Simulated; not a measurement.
# C2BF5, PBE: a self-consistent calculation at fixed positions

Program: an electronic-structure code (development build), plane waves with its own PAW datasets. The system is an isolated atom, molecule or cluster in a periodic box.

## Input

Lengths are in Å, energies in eV and positions fractional. Keys for the starting density, mixing and convergence are left out.

```yaml
crystal:
  lattice:
    - [12.050567, 0.0, 0.0]
    - [0.0, 12.255003, 0.0]
    - [0.0, 0.0, 13.060466]
  atoms:
    - { symbol: C, position: [0.54346524, 0.429491096, 0.51794737], spin: 1.0 }
    - { symbol: B, position: [0.53457702, 0.521589335, 0.434255989], spin: 0.0 }
    - { symbol: C, position: [0.456512161, 0.44907946, 0.599814584], spin: 1.0 }
    - { symbol: F, position: [0.64208733, 0.428233601, 0.561016499], spin: 0.0 }
    - { symbol: F, position: [0.506758724, 0.496152386, 0.32753791], spin: 0.0 }
    - { symbol: F, position: [0.559649359, 0.626692682, 0.458027301], spin: 0.0 }
    - { symbol: F, position: [0.35791267, 0.448283735, 0.555832408], spin: 0.0 }
    - { symbol: F, position: [0.464753927, 0.373307318, 0.67246209], spin: 0.0 }
kpoints:
  mp_grid: { grid: [1, 1, 1], shift: [0.0, 0.0, 0.0] }
magnetization:
  spin_polarized: true
scf:
  occupations: { method: cold, width: 0.0295 }
hamiltonian:
  pseudopotentials: { kind: paw }
  xc: pbe
basis:
  ecutwfc: 420
```

## Result

- Free energy: -4695.8170 eV per cell, -586.9771 eV per atom (its zero depends on the PAW datasets)
- Energy extrapolated to zero smearing: -4695.8170 eV per cell
- Valence electrons: 46
- k-points at the start of the run: 1
- Spin: collinear, with every site's spin moment under 0.01 μB

Electrons near each atom are the smooth valence density's integral over a sphere (radii in Å: C 1.06, B 1.15, F 0.96). The spheres may overlap, only waves up to 11 Å⁻¹ are summed, and the values aren't ionic charges.

| Atom | Electrons |
|---|---|
| C 1 | 4.75 |
| B 2 | 4.42 |
| C 3 | 5.15 |
| F 4 | 6.86 |
| F 5 | 6.71 |
| F 6 | 6.78 |
| F 7 | 6.86 |
| F 8 | 6.84 |

Long-wave Fourier components of the smooth valence density, as its integral over the cell times exp(-iG·r), in electrons:

| h k l | d, Å | Re | Im |
|---|---|---|---|
| 0 0 1 | 13.060 | -35.5 | 4.66 |
| 0 1 0 | 12.255 | -39.1 | -7.84 |
| 1 0 0 | 12.051 | -38.7 | 1.91 |
| 0 1 1 | 8.937 | 38.4 | 1.83 |
| 0 1 -1 | 8.937 | 21.9 | 7.38 |
| 1 0 1 | 8.857 | 31.7 | -5.12 |
| 1 0 -1 | 8.857 | 26.3 | 0.14 |
| 1 1 0 | 8.592 | 30.5 | 4.61 |
| 1 -1 0 | 8.592 | 34.9 | -7.11 |
| 1 1 1 | 7.178 | -32.3 | -0.60 |
| 1 1 -1 | 7.178 | -13.6 | -1.96 |
| 1 -1 1 | 7.178 | -21.0 | 5.80 |
| 1 -1 -1 | 7.178 | -31.1 | 3.28 |
| 0 0 2 | 6.530 | 14.1 | -7.83 |

This state isn't known to be the ground state.
